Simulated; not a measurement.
# Ni2Te2, PBE: a self-consistent calculation at fixed positions

Program: an electronic-structure code (development build), plane waves with its own PAW datasets. The cell is a known structure type with other elements put in, at an estimated volume. It was generated, and needn't be a real material.

## Input

Lengths are in Å, energies in eV and positions fractional. Keys for the starting density, mixing and convergence are left out.

```yaml
crystal:
  lattice:
    - [3.11747649, 0.0, 0.0]
    - [0.0, 4.04333293, 0.0]
    - [0.0, 0.0, 6.87327042]
  atoms:
    - { symbol: Ni, position: [0.25, 0.75, 0.4527], spin: 2, spin_axis: [-0.69735, 0.62207, -0.356] }
    - { symbol: Ni, position: [0.75, 0.25, 0.5473], spin: 2, spin_axis: [0.94707, 0.0345, 0.31917] }
    - { symbol: Te, position: [0.25, 0.25, 0.2213] }
    - { symbol: Te, position: [0.75, 0.75, 0.7787] }
kpoints:
  mp_grid: { grid: [6, 5, 3], shift: [0.0, 0.5, 0.5] }
magnetization:
  noncollinear: true
  spin_orbit: false
scf:
  occupations: { method: fermi_dirac }
hamiltonian:
  pseudopotentials: { kind: paw }
  xc: pbe
basis:
  ecutwfc: 420
```

## Result

- Free energy: -25639.7131 eV per cell, -6409.9283 eV per atom (its zero depends on the PAW datasets)
- Energy extrapolated to zero smearing: -25639.6461 eV per cell
- Valence electrons: 68
- k-points at the start of the run: 24
- Spin: spinor wavefunctions, with every site's spin moment under 0.01 μB

Electrons near each atom are the smooth valence density's integral over a sphere (radii in Å: Ni 1.38, Te 1.40). The spheres may overlap, only waves up to 11 Å⁻¹ are summed, and the values aren't ionic charges.

| Atom | Electrons |
|---|---|
| Ni 1 | 17.62 |
| Ni 2 | 17.62 |
| Te 3 | 14.09 |
| Te 4 | 14.09 |

Long-wave Fourier components of the smooth valence density, as the integral over the cell of the density times exp(-iG·r), in electrons:

| h k l | d, Å | Re | Im |
|---|---|---|---|
| 0 0 1 | 6.873 | -27.3 | 0.00 |
| 0 1 1 | 3.485 | -12.1 | 0.00 |
| 0 1 -1 | 3.485 | 12.1 | 0.00 |
| 0 0 2 | 3.437 | 4.45 | 0.00 |
| 1 0 1 | 2.839 | -25.3 | 0.00 |
| 1 0 -1 | 2.839 | 25.3 | 0.00 |
| 0 1 2 | 2.619 | -20.0 | 0.00 |
| 0 1 -2 | 2.619 | 20.0 | 0.00 |
| 1 1 0 | 2.469 | 8.91 | 0.00 |
| 1 -1 0 | 2.469 | -8.91 | 0.00 |
| 1 1 1 | 2.324 | -25.0 | 0.00 |
| 1 1 -1 | 2.324 | -25.0 | 0.00 |
| 1 -1 1 | 2.324 | 25.0 | 0.00 |
| 1 -1 -1 | 2.324 | 25.0 | 0.00 |

This state isn't known to be the ground state.
